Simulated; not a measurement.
# Li2O3Pr, PBE: a self-consistent calculation at fixed positions

Program: an electronic-structure code (development build), plane waves with its own PAW datasets. The cell matches entry 1530982 of the Crystallography Open Database, at 1.007 times its volume per atom.

## Input

Lengths are in Å, energies in eV and positions fractional. Keys for the starting density, mixing and convergence are left out.

```yaml
crystal:
  lattice:
    - [0.0, 4.46299, 0.0]
    - [4.797589, -2.231495, 0.0]
    - [0.0, 0.0, -3.502239]
  atoms:
    - { symbol: Li, position: [0.6595, 0.319, 0.5] }
    - { symbol: Li, position: [0.3405, 0.681, 0.5] }
    - { symbol: O, position: [0.5, 0.0, 0.0] }
    - { symbol: O, position: [0.8569, 0.7138, 0.5] }
    - { symbol: O, position: [0.1431, 0.2862, 0.5] }
    - { symbol: Pr, position: [0.0, 0.0, 0.0] }
kpoints:
  mp_grid: { grid: [5, 4, 5], shift: [0.5, 0.5, 0.5] }
magnetization:
  spin_polarized: false
scf:
  occupations: { method: fermi_dirac }
  lower_state_search: "off"
hamiltonian:
  pseudopotentials: { kind: paw }
  xc: pbe
basis:
  ecutwfc: 420
```

## Result

- Free energy: -9053.9768 eV per cell, -1508.9961 eV per atom (its zero depends on the PAW datasets)
- Energy extrapolated to zero smearing: -9053.8354 eV per cell
- Valence electrons: 37
- k-points at the start of the run: 30
- Spin: not polarised

Electrons near each atom are the smooth valence density's integral over a sphere (radii in Å: Li 1.40, O 0.95, Pr 1.40). The spheres may overlap, only waves up to 11 Å⁻¹ are summed, and the values aren't ionic charges.

| Atom | Electrons |
|---|---|
| Li 1 | 3.13 |
| Li 2 | 3.13 |
| O 3 | 5.66 |
| O 4 | 5.69 |
| O 5 | 5.69 |
| Pr 6 | 10.77 |

Long-wave Fourier components of the smooth valence density, as its integral over the cell times exp(-iG·r), in electrons:

| h k l | d, Å | Re | Im |
|---|---|---|---|
| 0 1 0 | 4.798 | 10.0 | 0.00 |
| 1 0 0 | 4.047 | 6.82 | 0.00 |
| 1 -1 0 | 4.047 | 6.82 | 0.00 |
| 0 0 1 | 3.502 | -2.31 | 0.00 |
| 0 1 1 | 2.829 | 13.0 | 0.00 |
| 0 1 -1 | 2.829 | 13.0 | 0.00 |
| 1 0 1 | 2.648 | -2.85 | 0.00 |
| 1 0 -1 | 2.648 | -2.85 | 0.00 |
| 1 -1 1 | 2.648 | -2.85 | 0.00 |
| 1 -1 -1 | 2.648 | -2.85 | 0.00 |
| 1 1 0 | 2.600 | -3.57 | 0.00 |
| 1 -2 0 | 2.600 | -3.57 | 0.00 |
| 0 2 0 | 2.399 | -1.35 | 0.00 |
| 2 -1 0 | 2.232 | 16.9 | 0.00 |

This state isn't known to be the ground state.
